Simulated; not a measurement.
# ISr2N, BLYP: a self-consistent calculation at fixed positions

Program: an electronic-structure code (development build), plane waves with its own PAW datasets. The cell is disordered. It was generated, and needn't be a real material.

## Input

Lengths are in Å, energies in eV and positions fractional. Keys for the starting density, mixing and convergence are left out.

```yaml
crystal:
  lattice:
    - [5.029039, -0.30794, 0.249403]
    - [0.686447, 4.951903, -0.967437]
    - [0.810008, 0.645116, 4.236672]
  atoms:
    - { symbol: I, position: [0.335743, 0.761199, 0.221425] }
    - { symbol: Sr, position: [0.920725, 0.623663, 0.825683] }
    - { symbol: Sr, position: [0.481108, 0.166685, 0.688371] }
    - { symbol: "N", position: [0.153651, 0.33118, 0.29357] }
kpoints:
  mp_grid: { grid: [4, 4, 4], shift: [0.0, 0.0, 0.5] }
magnetization:
  spin_polarized: false
scf:
  occupations: { method: cold, width: 0.289 }
  lower_state_search: "off"
hamiltonian:
  pseudopotentials: { kind: paw }
  xc: blyp
basis:
  ecutwfc: 420
```

## Result

- Free energy: -15028.9873 eV per cell, -3757.2468 eV per atom (its zero depends on the PAW datasets)
- Energy extrapolated to zero smearing: -15028.9892 eV per cell
- Valence electrons: 42
- k-points at the start of the run: 32
- Spin: not polarised

Electrons near each atom are the smooth valence density's integral over a sphere (radii in Å: I 1.40, Sr 1.40, N 1.02). The spheres may overlap, only waves up to 11 Å⁻¹ are summed, and the values aren't ionic charges.

| Atom | Electrons |
|---|---|
| I 1 | 15.25 |
| Sr 2 | 8.14 |
| Sr 3 | 8.09 |
| N 4 | 4.54 |

Long-wave Fourier components of the smooth valence density, as its integral over the cell times exp(-iG·r), in electrons:

| h k l | d, Å | Re | Im |
|---|---|---|---|
| 0 1 0 | 5.079 | -2.76 | 8.53 |
| 1 0 0 | 4.904 | -5.16 | -13.0 |
| 0 0 1 | 4.248 | 1.69 | -5.21 |
| 1 1 0 | 3.660 | -3.32 | -1.14 |
| 1 0 1 | 3.644 | -12.2 | 3.63 |
| 1 -1 0 | 3.409 | -12.0 | -1.42 |
| 0 1 -1 | 3.310 | -10.5 | 6.15 |
| 0 1 1 | 3.210 | 6.37 | 6.23 |
| 1 1 1 | 2.998 | -9.25 | -13.1 |
| 1 -1 1 | 2.925 | 13.1 | 4.03 |
| 1 0 -1 | 2.903 | 14.3 | -2.13 |
| 1 1 -1 | 2.592 | 10.3 | 8.10 |
| 0 2 0 | 2.539 | -12.0 | -3.21 |
| 1 -1 -1 | 2.454 | -13.5 | -4.23 |

This state isn't known to be the ground state.
